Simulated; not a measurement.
# Dy6Si6Ni4, a composed functional: a self-consistent calculation at fixed positions

Program: an electronic-structure code (development build), plane waves with its own PAW datasets. The cell is a known structure type with other elements put in, then strained and with its atoms displaced. It was generated, and needn't be a real material.

## Input

Lengths are in Å, energies in eV and positions fractional. Keys for the starting density, mixing and convergence are left out.

```yaml
crystal:
  lattice:
    - [4.23209, -0.002299, -0.097832]
    - [2.119004, -5.258781, -0.099007]
    - [0.332056, -0.132091, -13.473763]
  atoms:
    - { symbol: Dy, position: [0.127568, 0.73165, 0.755265] }
    - { symbol: Dy, position: [0.863833, 0.270263, 0.245757] }
    - { symbol: Si, position: [0.837373, 0.324113, 0.750028] }
    - { symbol: Si, position: [0.168553, 0.68289, 0.247187] }
    - { symbol: Si, position: [0.125278, 0.776096, 0.957563] }
    - { symbol: Si, position: [0.877281, 0.22928, 0.463093] }
    - { symbol: Si, position: [0.887874, 0.212465, 0.035375] }
    - { symbol: Si, position: [0.090503, 0.796157, 0.535528] }
    - { symbol: Ni, position: [0.734156, 0.560619, 0.918305] }
    - { symbol: Ni, position: [0.269878, 0.431488, 0.416806] }
    - { symbol: Ni, position: [0.285866, 0.438222, 0.079958] }
    - { symbol: Ni, position: [0.735693, 0.562916, 0.588404] }
    - { symbol: Dy, position: [0.425327, 0.143689, 0.88413] }
    - { symbol: Dy, position: [0.579311, 0.855009, 0.382847] }
    - { symbol: Dy, position: [0.55902, 0.855841, 0.118465] }
    - { symbol: Dy, position: [0.455496, 0.135913, 0.611947] }
kpoints:
  mp_grid: { grid: [5, 4, 2], shift: [0.5, 0.0, 0.0] }
magnetization:
  spin_polarized: false
scf:
  occupations: { method: fermi_dirac }
  lower_state_search: standard
hamiltonian:
  pseudopotentials: { kind: paw }
  xc: { exchange: r2scan, correlation: pbe }
basis:
  ecutwfc: 500
```

## Result

- Free energy: -90895.7629 eV per cell, -5680.9852 eV per atom (its zero depends on the PAW datasets)
- Energy extrapolated to zero smearing: -90894.9343 eV per cell
- Valence electrons: 216
- k-points at the start of the run: 22
- Spin: not polarised

Electrons near each atom are the smooth valence density's integral over a sphere (radii in Å: Dy 1.40, Si 1.40, Ni 1.38). The spheres may overlap, only waves up to 11 Å⁻¹ are summed, and the values aren't ionic charges.

| Atom | Electrons |
|---|---|
| Dy 1 | 17.87 |
| Dy 2 | 17.85 |
| Si 3 | 3.44 |
| Si 4 | 3.46 |
| Si 5 | 3.58 |
| Si 6 | 3.57 |
| Si 7 | 3.55 |
| Si 8 | 3.54 |
| Ni 9 | 17.72 |
| Ni 10 | 17.67 |
| Ni 11 | 17.68 |
| Ni 12 | 17.67 |
| Dy 13 | 17.90 |
| Dy 14 | 17.86 |
| Dy 15 | 17.89 |
| Dy 16 | 17.89 |

Long-wave Fourier components of the smooth valence density, as its integral over the cell times exp(-iG·r), in electrons:

| h k l | d, Å | Re | Im |
|---|---|---|---|
| 0 0 1 | 13.461 | 1.33 | 0.09 |
| 0 0 2 | 6.730 | 11.4 | 0.18 |
| 0 1 0 | 5.257 | -22.5 | 0.02 |
| 0 1 1 | 4.929 | -10.2 | -0.04 |
| 0 1 -1 | 4.865 | 7.03 | 0.78 |
| 0 0 3 | 4.487 | -1.49 | 1.50 |
| 0 1 2 | 4.182 | -17.1 | -2.35 |
| 0 1 -2 | 4.105 | -16.6 | -1.69 |
| 1 1 0 | 3.924 | -40.2 | 1.55 |
| 1 0 0 | 3.922 | -34.3 | 2.73 |
| 1 1 1 | 3.820 | -6.42 | -3.27 |
| 1 0 1 | 3.804 | 4.21 | -1.32 |
| 1 0 -1 | 3.729 | -5.21 | -5.13 |
| 1 1 -1 | 3.716 | 11.9 | -1.60 |

This state isn't known to be the ground state.
